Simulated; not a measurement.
# CrNaS2, PBE0: a self-consistent calculation at fixed positions

Program: an electronic-structure code (development build), plane waves with its own PAW datasets. The cell matches entry 1527169 of the Crystallography Open Database, at 0.991 times its volume per atom.

## Input

Lengths are in Å, energies in eV and positions fractional. Keys for the starting density, mixing and convergence are left out.

```yaml
crystal:
  lattice:
    - [0.0, -1.822422, 3.01419]
    - [0.905698, -3.403866, 0.0]
    - [6.849186, 0.0, 0.0]
  atoms:
    - { symbol: Cr, position: [0.0, 0.0, 0.0], spin: 3.0 }
    - { symbol: Na, position: [0.5, 0.0, 0.5] }
    - { symbol: S, position: [0.264, 0.472, 0.792] }
    - { symbol: S, position: [0.736, 0.528, 0.208] }
kpoints:
  mp_grid: { grid: [4, 4, 2], shift: [0, 0, 0] }
magnetization:
  spin_polarized: true
scf:
  occupations: { method: gaussian, width: 0.011 }
hamiltonian:
  pseudopotentials: { kind: paw }
  xc: pbe0
basis:
  ecutwfc: 420
```

## Result

The hybrid ran on the mesh above. Its free energy and density were then corrected to a 6×6×3 mesh, by adding the change that a PBE run showed between the two meshes.

- Free energy: -6673.8976 eV per cell, -1668.4744 eV per atom (its zero depends on the PAW datasets)
- Valence electrons: 35
- k-points at the start of the run: 14
- Spin: collinear
- Total spin moment of the cell: about 3.0 μB

Electrons near each atom are the smooth valence density's integral over a sphere (radii in Å: Cr 1.40, Na 1.40, S 1.32). The spheres may overlap, only waves up to 11 Å⁻¹ are summed, and the values aren't ionic charges. The spin moments are the program's own, from other spheres that don't overlap.

| Atom | Electrons | Spin moment, μB |
|---|---|---|
| Cr 1 | 13.23 | 2.89 |
| Na 2 | 8.35 | 0.00 |
| S 3 | 5.46 | -0.09 |
| S 4 | 5.46 | -0.09 |

Long-wave Fourier components of the smooth valence density, as its integral over the cell times exp(-iG·r), in electrons:

| h k l | d, Å | Re | Im |
|---|---|---|---|
| 0 0 1 | 6.540 | 7.05 | 0.00 |
| 0 0 2 | 3.270 | 11.4 | 0.00 |
| 0 1 1 | 3.014 | 2.19 | 0.00 |
| 1 0 0 | 3.014 | 2.19 | 0.00 |
| 1 1 0 | 3.014 | 2.19 | 0.00 |
| 0 1 0 | 2.913 | 10.7 | 0.00 |
| 1 0 -1 | 2.913 | 10.7 | 0.00 |
| 1 1 1 | 2.913 | 10.7 | 0.00 |
| 0 1 2 | 2.590 | 18.3 | 0.00 |
| 1 1 -1 | 2.590 | 18.3 | 0.00 |
| 1 0 1 | 2.590 | 18.3 | 0.00 |
| 0 1 -1 | 2.408 | 0.51 | 0.00 |
| 1 0 -2 | 2.408 | 0.51 | 0.00 |
| 1 1 2 | 2.408 | 0.51 | 0.00 |

This state isn't known to be the ground state. A hybrid can settle in a wrong state on a partly filled d or f shell, so these values are doubtful.
